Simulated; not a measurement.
# Pd4Tb2La2, a composed functional +U: a self-consistent calculation at fixed positions

Program: an electronic-structure code (development build), plane waves with its own PAW datasets. The cell is a known structure type with other elements put in, at an estimated volume. It was generated, and needn't be a real material.

## Input

Lengths are in Å, energies in eV and positions fractional. Keys for the starting density, mixing and convergence are left out.

```yaml
crystal:
  lattice:
    - [2.360331, 4.088211, 0.0]
    - [-2.360331, 4.088211, 0.0]
    - [0.0, 0.0, 9.383276]
  atoms:
    - { symbol: Pd, position: [0.3333, 0.3334, 0.5775] }
    - { symbol: Pd, position: [0.6666, 0.6667, 0.0775] }
    - { symbol: Pd, position: [0.3333, 0.3334, 0.9225] }
    - { symbol: Pd, position: [0.6667, 0.6667, 0.4225] }
    - { symbol: Tb, position: [0.3333, 0.3334, 0.25] }
    - { symbol: Tb, position: [0.6666, 0.6667, 0.75] }
    - { symbol: La, position: [0.0, 0.0, 0.0] }
    - { symbol: La, position: [0.0, 0.0, 0.5] }
kpoints:
  mp_grid: { grid: [5, 5, 2], shift: [0.0, 0.0, 0.5] }
magnetization:
  spin_polarized: false
scf:
  occupations: { method: fermi_dirac }
hamiltonian:
  pseudopotentials: { kind: paw }
  xc: { exchange: r2scan, correlation: pbe }
  hubbard:
    projectors: all-electron-ortho-atomic
    sites: [{ species: Tb, l: f, u_eff: 2.83 }]
basis:
  ecutwfc: 500
```

## Result

- Free energy: -60372.9176 eV per cell, -7546.6147 eV per atom (its zero depends on the PAW datasets)
- Energy extrapolated to zero smearing: -60372.7630 eV per cell
- Valence electrons: 132
- k-points at the start of the run: 25
- Spin: not polarised

Electrons near each atom are the smooth valence density's integral over a sphere (radii in Å: Pd 1.40, Tb 1.40, La 1.40). The spheres may overlap, only waves up to 11 Å⁻¹ are summed, and the values aren't ionic charges.

| Atom | Electrons |
|---|---|
| Pd 1 | 17.43 |
| Pd 2 | 17.43 |
| Pd 3 | 17.43 |
| Pd 4 | 17.43 |
| Tb 5 | 16.71 |
| Tb 6 | 16.71 |
| La 7 | 8.45 |
| La 8 | 8.46 |

Eigenvalues of the Hubbard occupation matrices (for one spin):

- Tb 5 4f: 0.03 0.04 0.04 1.00 1.00 1.00 1.00
- Tb 6 4f: 0.03 0.04 0.04 1.00 1.00 1.00 1.00

Long-wave Fourier components of the smooth valence density, as its integral over the cell times exp(-iG·r), in electrons:

| h k l | d, Å | Re | Im |
|---|---|---|---|
| 0 0 2 | 4.692 | 17.8 | 0.00 |
| 0 1 0 | 4.088 | -30.2 | 0.01 |
| 1 0 0 | 4.088 | -30.2 | -0.01 |
| 1 1 0 | 4.088 | -30.1 | 0.00 |
| 0 1 1 | 3.748 | -1.09 | 0.00 |
| 0 1 -1 | 3.748 | 1.09 | 0.00 |
| 1 0 1 | 3.748 | -1.09 | -0.01 |
| 1 0 -1 | 3.748 | 1.08 | 0.00 |
| 1 1 1 | 3.748 | 1.10 | 0.00 |
| 1 1 -1 | 3.748 | -1.08 | -0.01 |
| 0 1 2 | 3.082 | 6.60 | 0.00 |
| 0 1 -2 | 3.082 | 6.60 | 0.00 |
| 1 0 2 | 3.082 | 6.60 | 0.01 |
| 1 0 -2 | 3.082 | 6.61 | 0.00 |

This state isn't known to be the ground state.
